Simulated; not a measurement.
# Tl2Hg2, a composed functional: a self-consistent calculation at fixed positions

Program: an electronic-structure code (development build), plane waves with its own PAW datasets. The cell is strained, with displaced atoms. It was generated, and needn't be a real material.

## Input

Lengths are in Å, energies in eV and positions fractional. Keys for the starting density, mixing and convergence are left out.

```yaml
crystal:
  lattice:
    - [7.415013, -0.085801, -0.104269]
    - [-0.0429, 3.748106, -0.004012]
    - [-0.052135, -0.004012, 3.753746]
  atoms:
    - { symbol: Tl, position: [0.258817, 0.454802, 0.438377] }
    - { symbol: Tl, position: [0.758178, 0.515537, 0.431488] }
    - { symbol: Hg, position: [0.004957, 0.978498, 0.023399] }
    - { symbol: Hg, position: [0.495648, 0.992681, 0.942432] }
kpoints:
  mp_grid: { grid: [3, 5, 5], shift: [0.0, 0.5, 0.5] }
magnetization:
  spin_polarized: false
scf:
  occupations: { method: fermi_dirac }
  lower_state_search: "off"
hamiltonian:
  pseudopotentials: { kind: paw }
  xc: { exchange: r2scan, correlation: pbe }
basis:
  ecutwfc: 500
```

## Result

- Free energy: -50565.4203 eV per cell, -12641.3551 eV per atom (its zero depends on the PAW datasets)
- Energy extrapolated to zero smearing: -50565.3920 eV per cell
- Valence electrons: 66
- k-points at the start of the run: 38
- Spin: not polarised

Electrons near each atom are the smooth valence density's integral over a sphere (radii in Å: Tl 1.40, Hg 1.40). The spheres may overlap, only waves up to 11 Å⁻¹ are summed, and the values aren't ionic charges.

| Atom | Electrons |
|---|---|
| Tl 1 | 11.27 |
| Tl 2 | 11.25 |
| Hg 3 | 18.58 |
| Hg 4 | 18.56 |

Long-wave Fourier components of the smooth valence density, as its integral over the cell times exp(-iG·r), in electrons:

| h k l | d, Å | Re | Im |
|---|---|---|---|
| 1 0 0 | 7.411 | -0.05 | -1.07 |
| 0 0 1 | 3.753 | 12.6 | -3.71 |
| 0 1 0 | 3.747 | 12.5 | 1.09 |
| 2 0 0 | 3.706 | 12.4 | 1.68 |
| 1 0 -1 | 3.386 | 0.40 | 6.24 |
| 1 -1 0 | 3.376 | 2.76 | -2.45 |
| 1 1 0 | 3.313 | -2.89 | 0.30 |
| 1 0 1 | 3.311 | 1.13 | -7.41 |
| 2 0 -1 | 2.674 | 32.5 | -8.40 |
| 2 -1 0 | 2.666 | 33.8 | -4.45 |
| 0 1 -1 | 2.655 | 32.5 | -3.98 |
| 0 1 1 | 2.648 | 31.7 | 9.94 |
| 2 1 0 | 2.605 | 33.3 | 1.75 |
| 2 0 1 | 2.601 | 31.9 | 5.61 |

This state isn't known to be the ground state.
